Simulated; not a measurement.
# Ta6Al2C4, PBE: a self-consistent calculation at fixed positions

Program: an electronic-structure code (development build), plane waves with its own PAW datasets. The cell is disordered. It was generated, and needn't be a real material.

## Input

Lengths are in Å, energies in eV and positions fractional. Keys for the starting density, mixing and convergence are left out.

```yaml
crystal:
  lattice:
    - [6.337574, -0.465349, -0.167088]
    - [-0.567318, 5.503794, 0.710357]
    - [-0.79673, 0.57182, 5.376024]
  atoms:
    - { symbol: Ta, position: [0.203728, 0.097567, 0.095675] }
    - { symbol: Ta, position: [0.563843, 0.478942, 0.033549] }
    - { symbol: Ta, position: [0.138129, 0.594498, 0.545536] }
    - { symbol: Ta, position: [0.580682, 0.806749, 0.529026] }
    - { symbol: Ta, position: [0.452393, 0.274761, 0.545824] }
    - { symbol: Ta, position: [0.010712, 0.067765, 0.580067] }
    - { symbol: Al, position: [0.930742, 0.642967, 0.887989] }
    - { symbol: Al, position: [0.838288, 0.846043, 0.190878] }
    - { symbol: C, position: [0.421453, 0.802526, 0.108486] }
    - { symbol: C, position: [0.709817, 0.178701, 0.901829] }
    - { symbol: C, position: [0.766896, 0.519188, 0.434607] }
    - { symbol: C, position: [0.19381, 0.57245, 0.145465] }
kpoints:
  mp_grid: { grid: [3, 4, 4], shift: [0.5, 0.0, 0.0] }
magnetization:
  spin_polarized: false
scf:
  occupations: { method: fermi_dirac }
  lower_state_search: "off"
hamiltonian:
  pseudopotentials: { kind: paw }
  xc: pbe
basis:
  ecutwfc: 420
```

## Result

- Free energy: -61660.3973 eV per cell, -5138.3664 eV per atom (its zero depends on the PAW datasets)
- Energy extrapolated to zero smearing: -61660.2641 eV per cell
- Valence electrons: 100
- k-points at the start of the run: 26
- Spin: not polarised

Electrons near each atom are the smooth valence density's integral over a sphere (radii in Å: Ta 1.40, Al 1.40, C 1.06). The spheres may overlap, only waves up to 11 Å⁻¹ are summed, and the values aren't ionic charges.

| Atom | Electrons |
|---|---|
| Ta 1 | 11.13 |
| Ta 2 | 11.33 |
| Ta 3 | 11.26 |
| Ta 4 | 11.31 |
| Ta 5 | 11.25 |
| Ta 6 | 11.25 |
| Al 7 | 2.76 |
| Al 8 | 2.86 |
| C 9 | 3.64 |
| C 10 | 3.40 |
| C 11 | 3.74 |
| C 12 | 3.63 |

Long-wave Fourier components of the smooth valence density, as the integral over the cell of the density times exp(-iG·r), in electrons:

| h k l | d, Å | Re | Im |
|---|---|---|---|
| 1 0 0 | 6.193 | -8.30 | -8.47 |
| 0 1 0 | 5.357 | -2.82 | -1.25 |
| 0 0 1 | 5.247 | -13.8 | 0.00 |
| 1 -1 0 | 4.365 | 14.0 | -3.56 |
| 1 0 -1 | 4.317 | 0.23 | -3.43 |
| 0 1 1 | 4.240 | 1.29 | -3.13 |
| 1 -1 -1 | 3.937 | 6.73 | -6.96 |
| 1 1 0 | 3.797 | 5.13 | -2.36 |
| 1 0 1 | 3.749 | -8.97 | 1.81 |
| 0 1 -1 | 3.396 | -3.92 | -6.43 |
| 1 1 1 | 3.180 | 1.52 | -7.47 |
| 2 0 0 | 3.096 | 9.01 | -17.4 |
| 1 1 -1 | 2.982 | 14.0 | -11.2 |
| 1 -1 1 | 2.973 | -0.29 | -7.90 |

This state isn't known to be the ground state.
